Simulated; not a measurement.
# Sr4Cd2Sn2, PBE: a self-consistent calculation at fixed positions

Program: an electronic-structure code (development build), plane waves with its own PAW datasets. The cell is a known structure type with other elements put in, then strained and with its atoms displaced. It was generated, and needn't be a real material.

## Input

Lengths are in Å, energies in eV and positions fractional. Keys for the starting density, mixing and convergence are left out.

```yaml
crystal:
  lattice:
    - [5.49606, -0.001474, 0.004859]
    - [-2.749307, 4.758633, -0.004598]
    - [0.009845, -0.005073, 11.134732]
  atoms:
    - { symbol: Sr, position: [0.345414, 0.686464, 0.42982] }
    - { symbol: Sr, position: [0.661877, 0.327851, 0.930789] }
    - { symbol: Sr, position: [0.345758, 0.656121, 0.082353] }
    - { symbol: Sr, position: [0.677496, 0.346708, 0.58254] }
    - { symbol: Cd, position: [0.992795, 0.995928, 0.25146] }
    - { symbol: Cd, position: [0.011717, 0.000448, 0.750673] }
    - { symbol: Sn, position: [0.3328, 0.652339, 0.757422] }
    - { symbol: Sn, position: [0.631945, 0.302464, 0.261205] }
kpoints:
  mp_grid: { grid: [4, 4, 2], shift: [0.0, 0.0, 0.5] }
magnetization:
  spin_polarized: false
scf:
  occupations: { method: fermi_dirac }
  lower_state_search: "off"
hamiltonian:
  pseudopotentials: { kind: paw }
  xc: pbe
basis:
  ecutwfc: 420
```

## Result

- Free energy: -42736.2914 eV per cell, -5342.0364 eV per atom (its zero depends on the PAW datasets)
- Energy extrapolated to zero smearing: -42736.1780 eV per cell
- Valence electrons: 108
- k-points at the start of the run: 16
- Spin: not polarised

Electrons near each atom are the smooth valence density's integral over a sphere (radii in Å: Sr 1.40, Cd 1.40, Sn 1.40). The spheres may overlap, only waves up to 11 Å⁻¹ are summed, and the values aren't ionic charges.

| Atom | Electrons |
|---|---|
| Sr 1 | 8.01 |
| Sr 2 | 8.01 |
| Sr 3 | 8.01 |
| Sr 4 | 8.01 |
| Cd 5 | 18.65 |
| Cd 6 | 18.65 |
| Sn 7 | 12.18 |
| Sn 8 | 12.19 |

Long-wave Fourier components of the smooth valence density, as its integral over the cell times exp(-iG·r), in electrons:

| h k l | d, Å | Re | Im |
|---|---|---|---|
| 0 0 1 | 11.135 | -0.39 | -0.02 |
| 0 0 2 | 5.567 | -41.3 | 1.83 |
| 1 -1 0 | 4.760 | 10.7 | -0.33 |
| 1 0 0 | 4.758 | 6.36 | -1.24 |
| 0 1 0 | 4.758 | 10.2 | -0.70 |
| 1 -1 1 | 4.380 | -6.03 | 1.55 |
| 1 0 1 | 4.377 | 8.52 | 1.54 |
| 0 1 -1 | 4.377 | 7.45 | 2.78 |
| 1 -1 -1 | 4.374 | 7.90 | 0.95 |
| 0 1 1 | 4.374 | -8.50 | -3.11 |
| 1 0 -1 | 4.374 | -9.15 | -3.25 |
| 0 0 3 | 3.712 | 1.02 | -0.15 |
| 1 -1 2 | 3.622 | -26.9 | -0.50 |
| 1 0 2 | 3.619 | -25.5 | 1.21 |

This state isn't known to be the ground state.
